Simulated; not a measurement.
# C2I2O2, a composed functional: a self-consistent calculation at fixed positions

Program: an electronic-structure code (development build), plane waves with its own PAW datasets. The cell is a known structure type with other elements put in, then strained and with its atoms displaced. It was generated, and needn't be a real material.

## Input

Lengths are in Å, energies in eV and positions fractional. Keys for the starting density, mixing and convergence are left out.

```yaml
crystal:
  lattice:
    - [3.582658, 0.041273, 0.066924]
    - [0.041273, 3.399957, 0.03386]
    - [0.15938, 0.080637, 8.281314]
  atoms:
    - { symbol: C, position: [0.724129, 0.75657, 0.379965] }
    - { symbol: C, position: [0.275838, 0.262837, 0.60642] }
    - { symbol: I, position: [0.248646, 0.23992, 0.184859] }
    - { symbol: I, position: [0.755456, 0.745957, 0.824512] }
    - { symbol: O, position: [0.742995, 0.245538, 0.507486] }
    - { symbol: O, position: [0.24306, 0.757164, 0.502381] }
kpoints:
  mp_grid: { grid: [5, 5, 2], shift: [0.5, 0.0, 0.0] }
magnetization:
  spin_polarized: false
scf:
  occupations: { method: fermi_dirac }
  lower_state_search: "off"
hamiltonian:
  pseudopotentials: { kind: paw }
  xc: { exchange: r2scan, correlation: pbe }
basis:
  ecutwfc: 500
```

## Result

- Free energy: -16678.9485 eV per cell, -2779.8247 eV per atom (its zero depends on the PAW datasets)
- Energy extrapolated to zero smearing: -16678.8836 eV per cell
- Valence electrons: 54
- k-points at the start of the run: 26
- Spin: not polarised

Electrons near each atom are the smooth valence density's integral over a sphere (radii in Å: C 1.06, I 1.40, O 0.95). The spheres may overlap, only waves up to 11 Å⁻¹ are summed, and the values aren't ionic charges.

| Atom | Electrons |
|---|---|
| C 1 | 2.96 |
| C 2 | 3.06 |
| I 3 | 14.92 |
| I 4 | 14.90 |
| O 5 | 5.45 |
| O 6 | 5.45 |

Long-wave Fourier components of the smooth valence density, as its integral over the cell times exp(-iG·r), in electrons:

| h k l | d, Å | Re | Im |
|---|---|---|---|
| 0 0 1 | 8.276 | -3.71 | -0.26 |
| 0 0 2 | 4.138 | -5.14 | 0.36 |
| 1 0 0 | 3.580 | -0.25 | 0.00 |
| 0 1 0 | 3.399 | 0.68 | 0.01 |
| 1 0 1 | 3.332 | -16.1 | 0.99 |
| 1 0 -1 | 3.242 | 17.2 | 0.42 |
| 0 1 1 | 3.165 | -16.0 | -0.33 |
| 0 1 -1 | 3.123 | 15.6 | 1.66 |
| 1 0 2 | 2.759 | -17.9 | 0.74 |
| 0 0 3 | 2.759 | -23.8 | 2.60 |
| 1 0 -2 | 2.658 | 16.6 | 0.36 |
| 0 1 2 | 2.651 | -17.4 | 0.14 |
| 0 1 -2 | 2.602 | 17.1 | 0.98 |
| 1 1 0 | 2.494 | -12.4 | -0.10 |

This state isn't known to be the ground state.
